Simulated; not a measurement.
# PrZn2, r2SCAN: a self-consistent calculation at fixed positions

Program: an electronic-structure code (development build), plane waves with its own PAW datasets. The cell is a known structure type with other elements put in, at an estimated volume. It was generated, and needn't be a real material.

## Input

Lengths are in Å, energies in eV and positions fractional. Keys for the starting density, mixing and convergence are left out.

```yaml
crystal:
  lattice:
    - [2.263174, 3.91993, 0.0]
    - [-2.263174, 3.91993, 0.0]
    - [0.0, 0.0, 6.506686]
  atoms:
    - { symbol: Pr, position: [0.0, 0.0, 0.0] }
    - { symbol: Zn, position: [0.3333, 0.3334, 0.5] }
    - { symbol: Zn, position: [0.6666, 0.6667, 0.5] }
kpoints:
  mp_grid: { grid: [5, 5, 3], shift: [0.0, 0.0, 0.5] }
magnetization:
  spin_polarized: false
scf:
  occupations: { method: cold, width: 0.1941 }
hamiltonian:
  pseudopotentials: { kind: paw }
  xc: r2scan
basis:
  ecutwfc: 500
```

## Result

- Free energy: -13596.5007 eV per cell, -4532.1669 eV per atom (its zero depends on the PAW datasets)
- Energy extrapolated to zero smearing: -13596.4421 eV per cell
- Valence electrons: 37
- k-points at the start of the run: 38 (the crystal's symmetry wasn't imposed)
- Spin: not polarised

Electrons near each atom are the smooth valence density's integral over a sphere (radii in Å: Pr 1.40, Zn 1.40). The spheres may overlap, only waves up to 11 Å⁻¹ are summed, and the values aren't ionic charges.

| Atom | Electrons |
|---|---|
| Pr 1 | 10.25 |
| Zn 2 | 11.01 |
| Zn 3 | 11.01 |

Long-wave Fourier components of the smooth valence density, as the integral over the cell of the density times exp(-iG·r), in electrons:

| h k l | d, Å | Re | Im |
|---|---|---|---|
| 0 0 1 | 6.507 | -11.6 | 0.00 |
| 0 1 0 | 3.920 | -2.13 | 0.00 |
| 1 0 0 | 3.920 | -2.13 | 0.00 |
| 1 1 0 | 3.920 | -2.13 | 0.00 |
| 0 1 1 | 3.358 | 15.3 | 0.00 |
| 0 1 -1 | 3.358 | 15.3 | 0.00 |
| 1 0 1 | 3.358 | 15.3 | 0.00 |
| 1 0 -1 | 3.358 | 15.3 | 0.00 |
| 1 1 1 | 3.358 | 15.3 | 0.00 |
| 1 1 -1 | 3.358 | 15.3 | 0.00 |
| 0 0 2 | 3.253 | 23.7 | 0.00 |
| 0 1 2 | 2.503 | -3.12 | 0.00 |
| 0 1 -2 | 2.503 | -3.15 | 0.00 |
| 1 0 2 | 2.503 | -3.12 | 0.00 |

This state isn't known to be the ground state. Spin polarisation was switched off, and a magnetic state may lie much lower.
